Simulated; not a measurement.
# Al2Nb4S8, r2SCAN: a self-consistent calculation at fixed positions

Program: an electronic-structure code (development build), plane waves with its own PAW datasets. The cell is a known structure type with other elements put in, then strained and with its atoms displaced. It was generated, and needn't be a real material.

## Input

Lengths are in Å, energies in eV and positions fractional. Keys for the starting density, mixing and convergence are left out.

```yaml
crystal:
  lattice:
    - [-0.049214, 4.976914, 4.819592]
    - [4.867596, 0.044699, 4.725679]
    - [5.074083, 5.089487, -0.161788]
  atoms:
    - { symbol: Al, position: [0.986481, 0.992406, 0.017131] }
    - { symbol: Al, position: [0.249058, 0.240592, 0.245104] }
    - { symbol: Nb, position: [0.636279, 0.625241, 0.618147] }
    - { symbol: Nb, position: [0.103569, 0.621932, 0.642669] }
    - { symbol: Nb, position: [0.633174, 0.627679, 0.121228] }
    - { symbol: Nb, position: [0.632357, 0.117797, 0.631695] }
    - { symbol: S, position: [0.38113, 0.376008, 0.368976] }
    - { symbol: S, position: [0.37745, 0.89347, 0.864868] }
    - { symbol: S, position: [0.367778, 0.377387, 0.887583] }
    - { symbol: S, position: [0.88215, 0.37919, 0.884479] }
    - { symbol: S, position: [0.861983, 0.378444, 0.375886] }
    - { symbol: S, position: [0.857713, 0.872026, 0.880697] }
    - { symbol: S, position: [0.388051, 0.889539, 0.367431] }
    - { symbol: S, position: [0.851512, 0.888268, 0.377232] }
kpoints:
  mp_grid: { grid: [3, 3, 3], shift: [0.5, 0.5, 0.0] }
magnetization:
  spin_polarized: false
scf:
  occupations: { method: cold, width: 0.012 }
  lower_state_search: "off"
hamiltonian:
  pseudopotentials: { kind: paw }
  xc: r2scan
basis:
  ecutwfc: 500
```

## Result

- Free energy: -26594.4565 eV per cell, -1899.6040 eV per atom (its zero depends on the PAW datasets)
- Energy extrapolated to zero smearing: -26594.4564 eV per cell
- Valence electrons: 106
- k-points at the start of the run: 14
- Spin: not polarised

Electrons near each atom are the smooth valence density's integral over a sphere (radii in Å: Al 1.40, Nb 1.40, S 1.32). The spheres may overlap, only waves up to 11 Å⁻¹ are summed, and the values aren't ionic charges.

| Atom | Electrons |
|---|---|
| Al 1 | 2.85 |
| Al 2 | 3.15 |
| Nb 3 | 11.50 |
| Nb 4 | 11.48 |
| Nb 5 | 11.62 |
| Nb 6 | 11.63 |
| S 7 | 5.64 |
| S 8 | 5.68 |
| S 9 | 5.67 |
| S 10 | 5.83 |
| S 11 | 5.78 |
| S 12 | 5.88 |
| S 13 | 5.75 |
| S 14 | 5.79 |

Long-wave Fourier components of the smooth valence density, as its integral over the cell times exp(-iG·r), in electrons:

| h k l | d, Å | Re | Im |
|---|---|---|---|
| 0 0 1 | 5.902 | -11.5 | 13.4 |
| 1 0 0 | 5.730 | -12.2 | 16.8 |
| 1 1 1 | 5.647 | -13.7 | -13.4 |
| 0 1 0 | 5.584 | -11.9 | 12.7 |
| 1 0 1 | 5.009 | 0.11 | 0.01 |
| 0 1 1 | 4.989 | -1.81 | -0.14 |
| 1 1 0 | 4.848 | -5.14 | 0.11 |
| 1 1 2 | 3.590 | 1.49 | -1.89 |
| 1 0 -1 | 3.570 | 1.78 | -3.41 |
| 0 1 -1 | 3.506 | 1.38 | 0.20 |
| 1 -1 0 | 3.481 | 1.48 | -0.58 |
| 2 1 1 | 3.462 | 1.48 | -3.25 |
| 1 2 1 | 3.390 | 1.36 | 0.51 |
| 0 1 2 | 3.076 | 10.1 | 9.73 |

This state isn't known to be the ground state.
